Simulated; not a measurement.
# B4Mo4, PBE with spin-orbit coupling: a self-consistent calculation at fixed positions

Program: an electronic-structure code (development build), plane waves with its own PAW datasets. The cell is a known structure type with other elements put in, at an estimated volume. It was generated, and needn't be a real material.

## Input

Lengths are in Å, energies in eV and positions fractional. Keys for the starting density, mixing and convergence are left out.

```yaml
crystal:
  lattice:
    - [5.815552, 0.0, 0.0]
    - [0.0, 3.113831, 0.0]
    - [0.0, 0.0, 4.335515]
  atoms:
    - { symbol: B, position: [0.031, 0.25, 0.614] }
    - { symbol: B, position: [0.469, 0.75, 0.114] }
    - { symbol: B, position: [0.531, 0.25, 0.886] }
    - { symbol: B, position: [0.969, 0.75, 0.386] }
    - { symbol: Mo, position: [0.18, 0.25, 0.125] }
    - { symbol: Mo, position: [0.32, 0.75, 0.625] }
    - { symbol: Mo, position: [0.68, 0.25, 0.375] }
    - { symbol: Mo, position: [0.82, 0.75, 0.875] }
kpoints:
  mp_grid: { grid: [3, 6, 4], shift: [0.5, 0.0, 0.5] }
magnetization:
  noncollinear: true
  spin_orbit: true
scf:
  occupations: { method: gaussian, width: 0.0957 }
hamiltonian:
  pseudopotentials: { kind: paw_fr }
  xc: pbe
basis:
  ecutwfc: 420
```

## Result

- Free energy: -20455.7262 eV per cell, -2556.9658 eV per atom (its zero depends on the PAW datasets)
- Energy extrapolated to zero smearing: -20455.7192 eV per cell
- Valence electrons: 68
- k-points at the start of the run: 16
- Spin: spinor wavefunctions, with every site's spin moment under 0.01 μB

Electrons near each atom are the smooth valence density's integral over a sphere (radii in Å: B 1.15, Mo 1.40). The spheres may overlap, only waves up to 11 Å⁻¹ are summed, and the values aren't ionic charges.

| Atom | Electrons |
|---|---|
| B 1 | 3.43 |
| B 2 | 3.43 |
| B 3 | 3.43 |
| B 4 | 3.43 |
| Mo 5 | 13.23 |
| Mo 6 | 13.23 |
| Mo 7 | 13.23 |
| Mo 8 | 13.23 |

Long-wave Fourier components of the smooth valence density, as the integral over the cell of the density times exp(-iG·r), in electrons:

| h k l | d, Å | Re | Im |
|---|---|---|---|
| 1 0 1 | 3.476 | 5.68 | 0.00 |
| 1 0 -1 | 3.476 | 5.68 | 0.00 |
| 2 0 0 | 2.908 | -14.2 | 0.00 |
| 0 1 1 | 2.529 | -15.1 | 0.00 |
| 0 1 -1 | 2.529 | 15.1 | 0.00 |
| 2 0 1 | 2.415 | -11.9 | 0.00 |
| 2 0 -1 | 2.415 | 11.9 | 0.00 |
| 1 1 1 | 2.319 | -13.7 | 0.00 |
| 1 1 -1 | 2.319 | -13.7 | 0.00 |
| 1 -1 1 | 2.319 | 13.7 | 0.00 |
| 1 -1 -1 | 2.319 | 13.7 | 0.00 |
| 0 0 2 | 2.168 | 0.33 | 0.00 |
| 2 1 0 | 2.125 | -15.9 | 0.00 |
| 2 -1 0 | 2.125 | 15.9 | 0.00 |

This state isn't known to be the ground state.
